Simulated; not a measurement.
# Sb4Ti2, HSE06: a self-consistent calculation at fixed positions

Program: an electronic-structure code (development build), plane waves with its own PAW datasets. The cell matches entry 8100156 of the Crystallography Open Database, at 1.048 times its volume per atom.

## Input

Lengths are in Å, energies in eV and positions fractional. Keys for the starting density, mixing and convergence are left out.

```yaml
crystal:
  lattice:
    - [-3.379105, 3.379105, 2.949555]
    - [3.379105, -3.379105, 2.949555]
    - [3.379105, 3.379105, -2.949555]
  atoms:
    - { symbol: Sb, position: [0.65159, 0.15159, 0.80318] }
    - { symbol: Sb, position: [0.15159, 0.34841, 0.5] }
    - { symbol: Sb, position: [0.34841, 0.84841, 0.19682] }
    - { symbol: Sb, position: [0.84841, 0.65159, 0.5] }
    - { symbol: Ti, position: [0.25, 0.25, 0.0] }
    - { symbol: Ti, position: [0.75, 0.75, 0.0] }
kpoints:
  mp_grid: { grid: [2, 2, 2], shift: [0, 0, 0] }
magnetization:
  spin_polarized: false
scf:
  occupations: { method: fermi_dirac }
hamiltonian:
  pseudopotentials: { kind: paw }
  xc: hse06
basis:
  ecutwfc: 420
```

## Result

The hybrid ran on the mesh above. Its free energy and density were then corrected to a 4×4×4 mesh, by adding the change that a PBE run showed between the two meshes.

- Free energy: -30955.6511 eV per cell, -5159.2752 eV per atom (its zero depends on the PAW datasets)
- Valence electrons: 84
- k-points at the start of the run: 4
- Spin: not polarised

Electrons near each atom are the smooth valence density's integral over a sphere (radii in Å: Sb 1.40, Ti 1.40). The spheres may overlap, only waves up to 11 Å⁻¹ are summed, and the values aren't ionic charges.

| Atom | Electrons |
|---|---|
| Sb 1 | 13.12 |
| Sb 2 | 13.12 |
| Sb 3 | 13.12 |
| Sb 4 | 13.12 |
| Ti 5 | 10.76 |
| Ti 6 | 10.76 |

Long-wave Fourier components of the smooth valence density, as its integral over the cell times exp(-iG·r), in electrons:

| h k l | d, Å | Re | Im |
|---|---|---|---|
| 0 0 1 | 4.779 | 3.25 | 0.00 |
| 1 -1 0 | 4.779 | 3.25 | 0.00 |
| 1 -1 1 | 3.379 | 3.09 | 0.00 |
| 1 -1 -1 | 3.379 | 3.09 | 0.00 |
| 1 1 -1 | 2.950 | 20.8 | 0.00 |
| 0 1 1 | 2.690 | 24.8 | 0.00 |
| 0 1 -2 | 2.690 | -24.8 | 0.00 |
| 1 0 1 | 2.690 | -24.8 | 0.00 |
| 1 0 -2 | 2.690 | 24.8 | 0.00 |
| 1 -2 0 | 2.690 | -24.8 | 0.00 |
| 1 -2 1 | 2.690 | 24.8 | 0.00 |
| 2 -1 0 | 2.690 | 24.8 | 0.00 |
| 2 -1 -1 | 2.690 | -24.8 | 0.00 |
| 0 2 -1 | 2.510 | -22.3 | 0.00 |

This state isn't known to be the ground state.
